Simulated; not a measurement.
# Re2Li4O6, r2SCAN: a self-consistent calculation at fixed positions

Program: an electronic-structure code (development build), plane waves with its own PAW datasets. The cell is a slab in vacuum. It was generated, and needn't be a real material.

## Input

Lengths are in Å, energies in eV and positions fractional. Keys for the starting density, mixing and convergence are left out.

```yaml
crystal:
  lattice:
    - [5.814726, 0.0, 0.0]
    - [-2.294533, 4.335903, 0.0]
    - [0.0, 0.0, 13.8046]
  atoms:
    - { symbol: Re, position: [0.165041, 0.579502, 0.298994] }
    - { symbol: Re, position: [0.589336, 0.278148, 0.130148] }
    - { symbol: Li, position: [0.063262, 0.033818, 0.207055] }
    - { symbol: Li, position: [0.478229, 0.734797, 0.035868] }
    - { symbol: Li, position: [0.654478, 0.791352, 0.226068] }
    - { symbol: Li, position: [0.042949, 0.54176, 0.079645] }
    - { symbol: O, position: [0.899526, 0.586727, 0.210834] }
    - { symbol: O, position: [0.853227, 0.074508, 0.100638] }
    - { symbol: O, position: [0.804843, 0.621084, 0.024599] }
    - { symbol: O, position: [0.378771, 0.505343, 0.173172] }
    - { symbol: O, position: [0.312328, 0.053904, 0.064898] }
    - { symbol: O, position: [0.429196, 0.03141, 0.261074] }
kpoints:
  mp_grid: { grid: [4, 4, 1], shift: [0.5, 0.5, 0.0] }
magnetization:
  spin_polarized: false
scf:
  occupations: { method: methfessel_paxton, width: 0.0695 }
  lower_state_search: "off"
hamiltonian:
  pseudopotentials: { kind: paw }
  xc: r2scan
basis:
  ecutwfc: 500
```

## Result

- Free energy: -25987.2737 eV per cell, -2165.6061 eV per atom (its zero depends on the PAW datasets)
- Energy extrapolated to zero smearing: -25987.2721 eV per cell
- Valence electrons: 78
- k-points at the start of the run: 8
- Spin: not polarised

Electrons near each atom are the smooth valence density's integral over a sphere (radii in Å: Re 1.40, Li 1.40, O 0.95). The spheres may overlap, only waves up to 11 Å⁻¹ are summed, and the values aren't ionic charges.

| Atom | Electrons |
|---|---|
| Re 1 | 13.42 |
| Re 2 | 14.17 |
| Li 3 | 3.38 |
| Li 4 | 2.77 |
| Li 5 | 3.87 |
| Li 6 | 3.79 |
| O 7 | 5.77 |
| O 8 | 5.55 |
| O 9 | 5.53 |
| O 10 | 5.69 |
| O 11 | 5.78 |
| O 12 | 5.61 |

Long-wave Fourier components of the smooth valence density, as the integral over the cell of the density times exp(-iG·r), in electrons:

| h k l | d, Å | Re | Im |
|---|---|---|---|
| 0 0 1 | 13.805 | 32.0 | -55.7 |
| 0 0 2 | 6.902 | -15.3 | -29.0 |
| 1 0 0 | 5.139 | -4.29 | -2.16 |
| 1 0 1 | 4.816 | -11.6 | 12.7 |
| 1 0 -1 | 4.816 | -0.22 | 6.98 |
| 0 0 3 | 4.601 | -3.48 | -3.01 |
| 1 -1 0 | 4.514 | -12.0 | -10.3 |
| 0 1 0 | 4.336 | -9.69 | 0.25 |
| 1 -1 1 | 4.291 | -1.16 | 0.64 |
| 1 -1 -1 | 4.291 | 7.48 | -22.3 |
| 0 1 1 | 4.137 | 0.71 | 3.45 |
| 0 1 -1 | 4.137 | 1.00 | -13.2 |
| 1 0 2 | 4.122 | 10.5 | 18.7 |
| 1 0 -2 | 4.122 | -11.7 | 1.28 |

This state isn't known to be the ground state.
